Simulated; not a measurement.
# Ir3B2, a composed functional: a self-consistent calculation at fixed positions

Program: an electronic-structure code (development build), plane waves with its own PAW datasets. The cell is a crystal's, with a point defect. It was generated, and needn't be a real material.

## Input

Lengths are in Å, energies in eV and positions fractional. Keys for the starting density, mixing and convergence are left out.

```yaml
crystal:
  lattice:
    - [2.644352, 4.793838, -0.019325]
    - [-2.636336, 4.789211, -0.115972]
    - [0.054424, -0.043988, 3.044697]
  atoms:
    - { symbol: Ir, position: [0.520071, 0.484746, 0.459833] }
    - { symbol: Ir, position: [0.5242, 0.966392, 0.483972] }
    - { symbol: Ir, position: [0.988423, 0.489063, 0.502486] }
    - { symbol: B, position: [0.379295, 0.340045, 0.031374] }
    - { symbol: B, position: [0.689159, 0.643414, 0.944516] }
kpoints:
  mp_grid: { grid: [4, 4, 6], shift: [0.0, 0.5, 0.0] }
magnetization:
  spin_polarized: false
scf:
  occupations: { method: fermi_dirac }
  lower_state_search: "off"
hamiltonian:
  pseudopotentials: { kind: paw }
  xc: { exchange: r2scan, correlation: pbe }
basis:
  ecutwfc: 500
```

## Result

- Free energy: -36150.2300 eV per cell, -7230.0460 eV per atom (its zero depends on the PAW datasets)
- Energy extrapolated to zero smearing: -36150.1693 eV per cell
- Valence electrons: 57
- k-points at the start of the run: 48
- Spin: not polarised

Electrons near each atom are the smooth valence density's integral over a sphere (radii in Å: Ir 1.40, B 1.15). The spheres may overlap, only waves up to 11 Å⁻¹ are summed, and the values aren't ionic charges.

| Atom | Electrons |
|---|---|
| Ir 1 | 16.45 |
| Ir 2 | 16.24 |
| Ir 3 | 16.35 |
| B 4 | 3.29 |
| B 5 | 3.64 |

Long-wave Fourier components of the smooth valence density, as its integral over the cell times exp(-iG·r), in electrons:

| h k l | d, Å | Re | Im |
|---|---|---|---|
| 1 1 0 | 4.790 | -14.8 | -2.91 |
| 1 0 0 | 4.628 | -15.3 | 5.22 |
| 0 1 0 | 4.618 | -15.8 | 0.54 |
| 0 0 1 | 3.042 | -27.2 | -3.19 |
| 2 1 0 | 2.735 | -6.79 | -2.31 |
| 1 2 0 | 2.729 | -6.73 | -1.48 |
| 1 -1 0 | 2.639 | -6.29 | 0.50 |
| 1 1 -1 | 2.602 | 7.45 | 3.73 |
| 0 1 -1 | 2.595 | 7.74 | -1.54 |
| 1 0 1 | 2.563 | 6.69 | 0.42 |
| 1 1 1 | 2.535 | 8.19 | 0.45 |
| 1 0 -1 | 2.522 | 6.82 | -5.71 |
| 0 1 1 | 2.489 | 6.41 | 0.52 |
| 2 2 0 | 2.395 | 21.2 | 3.12 |

This state isn't known to be the ground state.
